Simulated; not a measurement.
# Ni2S2Ag, r2SCAN +U: a self-consistent calculation at fixed positions

Program: an electronic-structure code (development build), plane waves with its own PAW datasets. The cell is a known structure type with other elements put in, at an estimated volume. It was generated, and needn't be a real material.

## Input

Lengths are in Å, energies in eV and positions fractional. Keys for the starting density, mixing and convergence are left out.

```yaml
crystal:
  lattice:
    - [0.0, 3.64036803, 0.0]
    - [3.64036803, 0.0, 0.0]
    - [1.82018402, 1.82018402, -6.12968087]
  atoms:
    - { symbol: Ni, position: [0.75, 0.25, 0.5], spin: 2.0 }
    - { symbol: Ni, position: [0.25, 0.75, 0.5], spin: 2.0 }
    - { symbol: S, position: [0.36, 0.36, 0.28] }
    - { symbol: S, position: [0.64, 0.64, 0.72] }
    - { symbol: Ag, position: [0.0, 0.0, 0.0] }
kpoints:
  mp_grid: { grid: [5, 5, 3], shift: [0.5, 0.5, 0.0] }
magnetization:
  spin_polarized: true
scf:
  occupations: { method: fermi_dirac }
hamiltonian:
  pseudopotentials: { kind: paw }
  xc: r2scan
  hubbard:
    projectors: all-electron-ortho-atomic
    sites: [{ species: Ni, l: d, u_eff: 5.93 }]
basis:
  ecutwfc: 500
```

## Result

- Free energy: -21102.9063 eV per cell, -4220.5813 eV per atom (its zero depends on the PAW datasets)
- Energy extrapolated to zero smearing: -21102.9028 eV per cell
- Valence electrons: 67
- k-points at the start of the run: 38 (the crystal's symmetry wasn't imposed)
- Spin: collinear
- Total spin moment of the cell: about 3.0 μB

Electrons near each atom are the smooth valence density's integral over a sphere (radii in Å: Ni 1.38, S 1.32, Ag 1.40). The spheres may overlap, only waves up to 11 Å⁻¹ are summed, and the values aren't ionic charges. The spin moments are the program's own, from other spheres that don't overlap.

| Atom | Electrons | Spin moment, μB |
|---|---|---|
| Ni 1 | 18.10 | 1.01 |
| Ni 2 | 17.85 | 1.59 |
| S 3 | 5.61 | 0.09 |
| S 4 | 5.61 | 0.09 |
| Ag 5 | 17.72 | 0.03 |

Long-wave Fourier components of the smooth valence density, as its integral over the cell times exp(-iG·r), in electrons:

| h k l | d, Å | Re | Im |
|---|---|---|---|
| 0 0 1 | 6.130 | -18.1 | 0.00 |
| 0 1 1 | 3.490 | 9.68 | 0.18 |
| 1 0 1 | 3.490 | 9.68 | -0.18 |
| 0 1 0 | 3.490 | 9.66 | -0.18 |
| 1 0 0 | 3.490 | 9.66 | 0.18 |
| 0 0 2 | 3.065 | 35.2 | 0.00 |
| 0 1 2 | 2.718 | 15.6 | -0.18 |
| 1 0 2 | 2.718 | 15.6 | 0.18 |
| 0 1 -1 | 2.718 | 15.6 | 0.14 |
| 1 0 -1 | 2.718 | 15.6 | -0.14 |
| 1 1 1 | 2.574 | -9.96 | 0.00 |
| 1 -1 0 | 2.574 | -9.85 | 0.05 |
| 1 1 2 | 2.373 | 33.7 | 0.00 |
| 1 -1 1 | 2.373 | 33.6 | -0.03 |

This state isn't known to be the ground state.
